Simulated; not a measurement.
# Tl4O8Mg2, PBE: a self-consistent calculation at fixed positions

Program: an electronic-structure code (development build), plane waves with its own PAW datasets. The cell is a known structure type with other elements put in, then strained and with its atoms displaced. It was generated, and needn't be a real material.

## Input

Lengths are in Å, energies in eV and positions fractional. Keys for the starting density, mixing and convergence are left out.

```yaml
crystal:
  lattice:
    - [-0.021998, 4.843313, 4.813295]
    - [4.841139, -0.026594, 4.817891]
    - [4.887141, 4.893911, -0.072597]
  atoms:
    - { symbol: Tl, position: [0.620089, 0.636735, 0.632401] }
    - { symbol: Tl, position: [0.140321, 0.605956, 0.615328] }
    - { symbol: Tl, position: [0.616587, 0.664963, 0.100793] }
    - { symbol: Tl, position: [0.607458, 0.119294, 0.632672] }
    - { symbol: O, position: [0.432938, 0.34044, 0.378525] }
    - { symbol: O, position: [0.393035, 0.863123, 0.897555] }
    - { symbol: O, position: [0.40232, 0.362247, 0.859739] }
    - { symbol: O, position: [0.831569, 0.405196, 0.856242] }
    - { symbol: O, position: [0.859867, 0.38906, 0.388172] }
    - { symbol: O, position: [0.859407, 0.889649, 0.884958] }
    - { symbol: O, position: [0.385668, 0.870754, 0.37982] }
    - { symbol: O, position: [0.858227, 0.877798, 0.365894] }
    - { symbol: Mg, position: [0.0012, 0.978582, 0.998935] }
    - { symbol: Mg, position: [0.248486, 0.238524, 0.271871] }
kpoints:
  mp_grid: { grid: [3, 3, 3], shift: [0.5, 0.0, 0.0] }
magnetization:
  spin_polarized: false
scf:
  occupations: { method: fermi_dirac }
  lower_state_search: "off"
hamiltonian:
  pseudopotentials: { kind: paw }
  xc: pbe
basis:
  ecutwfc: 420
```

## Result

- Free energy: -54157.4264 eV per cell, -3868.3876 eV per atom (its zero depends on the PAW datasets)
- Energy extrapolated to zero smearing: -54157.4053 eV per cell
- Valence electrons: 120
- k-points at the start of the run: 14
- Spin: not polarised

Electrons near each atom are the smooth valence density's integral over a sphere (radii in Å: Tl 1.40, O 0.95, Mg 1.40). The spheres may overlap, only waves up to 11 Å⁻¹ are summed, and the values aren't ionic charges.

| Atom | Electrons |
|---|---|
| Tl 1 | 11.24 |
| Tl 2 | 11.04 |
| Tl 3 | 11.23 |
| Tl 4 | 11.24 |
| O 5 | 5.55 |
| O 6 | 5.61 |
| O 7 | 5.49 |
| O 8 | 5.51 |
| O 9 | 5.48 |
| O 10 | 5.55 |
| O 11 | 5.53 |
| O 12 | 5.50 |
| Mg 13 | 9.13 |
| Mg 14 | 8.92 |

Long-wave Fourier components of the smooth valence density, as its integral over the cell times exp(-iG·r), in electrons:

| h k l | d, Å | Re | Im |
|---|---|---|---|
| 0 0 1 | 5.688 | -6.54 | 7.97 |
| 0 1 0 | 5.617 | -3.29 | 8.83 |
| 1 0 0 | 5.610 | -13.0 | 9.29 |
| 1 1 1 | 5.576 | -3.55 | -5.51 |
| 1 0 1 | 4.881 | -1.64 | 0.27 |
| 0 1 1 | 4.875 | 3.45 | 1.71 |
| 1 1 0 | 4.851 | -3.18 | 0.45 |
| 0 1 -1 | 3.468 | 15.3 | 8.87 |
| 1 0 -1 | 3.463 | 14.6 | 4.66 |
| 1 1 2 | 3.458 | 14.3 | 0.12 |
| 1 -1 0 | 3.441 | 14.1 | -1.34 |
| 1 2 1 | 3.415 | 14.1 | 2.05 |
| 2 1 1 | 3.414 | 14.5 | 8.36 |
| 1 0 2 | 2.962 | 12.2 | 12.8 |

This state isn't known to be the ground state.
